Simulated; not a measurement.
# Ba4Sr4Li4, r2SCAN: a self-consistent calculation at fixed positions

Program: an electronic-structure code (development build), plane waves with its own PAW datasets. The cell is a known structure type with other elements put in, at an estimated volume. It was generated, and needn't be a real material.

## Input

Lengths are in Å, energies in eV and positions fractional. Keys for the starting density, mixing and convergence are left out.

```yaml
crystal:
  lattice:
    - [8.264433, 0.0, 0.0]
    - [0.0, 4.88118, 0.0]
    - [0.0, 0.0, 8.690853]
  atoms:
    - { symbol: Ba, position: [0.27496, 0.25, 0.40622] }
    - { symbol: Ba, position: [0.22504, 0.75, 0.90622] }
    - { symbol: Ba, position: [0.77496, 0.25, 0.09378] }
    - { symbol: Ba, position: [0.72504, 0.75, 0.59378] }
    - { symbol: Sr, position: [0.00642, 0.25, 0.70636] }
    - { symbol: Sr, position: [0.49358, 0.75, 0.20636] }
    - { symbol: Sr, position: [0.50642, 0.25, 0.79364] }
    - { symbol: Sr, position: [0.99358, 0.75, 0.29364] }
    - { symbol: Li, position: [0.157, 0.25, 0.074] }
    - { symbol: Li, position: [0.343, 0.75, 0.574] }
    - { symbol: Li, position: [0.657, 0.25, 0.426] }
    - { symbol: Li, position: [0.843, 0.75, 0.926] }
kpoints:
  mp_grid: { grid: [2, 4, 2], shift: [0.0, 0.0, 0.0] }
magnetization:
  spin_polarized: false
scf:
  occupations: { method: gaussian, width: 0.0328 }
  lower_state_search: "off"
hamiltonian:
  pseudopotentials: { kind: paw }
  xc: r2scan
basis:
  ecutwfc: 500
```

## Result

- Free energy: -38892.3595 eV per cell, -3241.0300 eV per atom (its zero depends on the PAW datasets)
- Energy extrapolated to zero smearing: -38892.3548 eV per cell
- Valence electrons: 92
- k-points at the start of the run: 12
- Spin: not polarised

Electrons near each atom are the smooth valence density's integral over a sphere (radii in Å: Ba 1.40, Sr 1.40, Li 1.40). The spheres may overlap, only waves up to 11 Å⁻¹ are summed, and the values aren't ionic charges.

| Atom | Electrons |
|---|---|
| Ba 1 | 7.51 |
| Ba 2 | 7.51 |
| Ba 3 | 7.51 |
| Ba 4 | 7.51 |
| Sr 5 | 8.11 |
| Sr 6 | 8.11 |
| Sr 7 | 8.11 |
| Sr 8 | 8.11 |
| Li 9 | 2.77 |
| Li 10 | 2.77 |
| Li 11 | 2.77 |
| Li 12 | 2.77 |

Long-wave Fourier components of the smooth valence density, as its integral over the cell times exp(-iG·r), in electrons:

| h k l | d, Å | Re | Im |
|---|---|---|---|
| 1 0 1 | 5.989 | 0.40 | 0.00 |
| 1 0 -1 | 5.989 | 0.40 | 0.00 |
| 0 0 2 | 4.345 | -8.09 | 0.00 |
| 0 1 1 | 4.256 | 8.34 | 0.00 |
| 0 1 -1 | 4.256 | -8.34 | 0.00 |
| 2 0 0 | 4.132 | 1.00 | 0.00 |
| 1 0 2 | 3.846 | 11.6 | 0.00 |
| 1 0 -2 | 3.846 | -11.6 | 0.00 |
| 1 1 1 | 3.784 | 9.67 | 0.00 |
| 1 1 -1 | 3.784 | 9.67 | 0.00 |
| 1 -1 1 | 3.784 | -9.67 | 0.00 |
| 1 -1 -1 | 3.784 | -9.67 | 0.00 |
| 2 0 1 | 3.732 | 1.56 | 0.00 |
| 2 0 -1 | 3.732 | -1.56 | 0.00 |

This state isn't known to be the ground state.
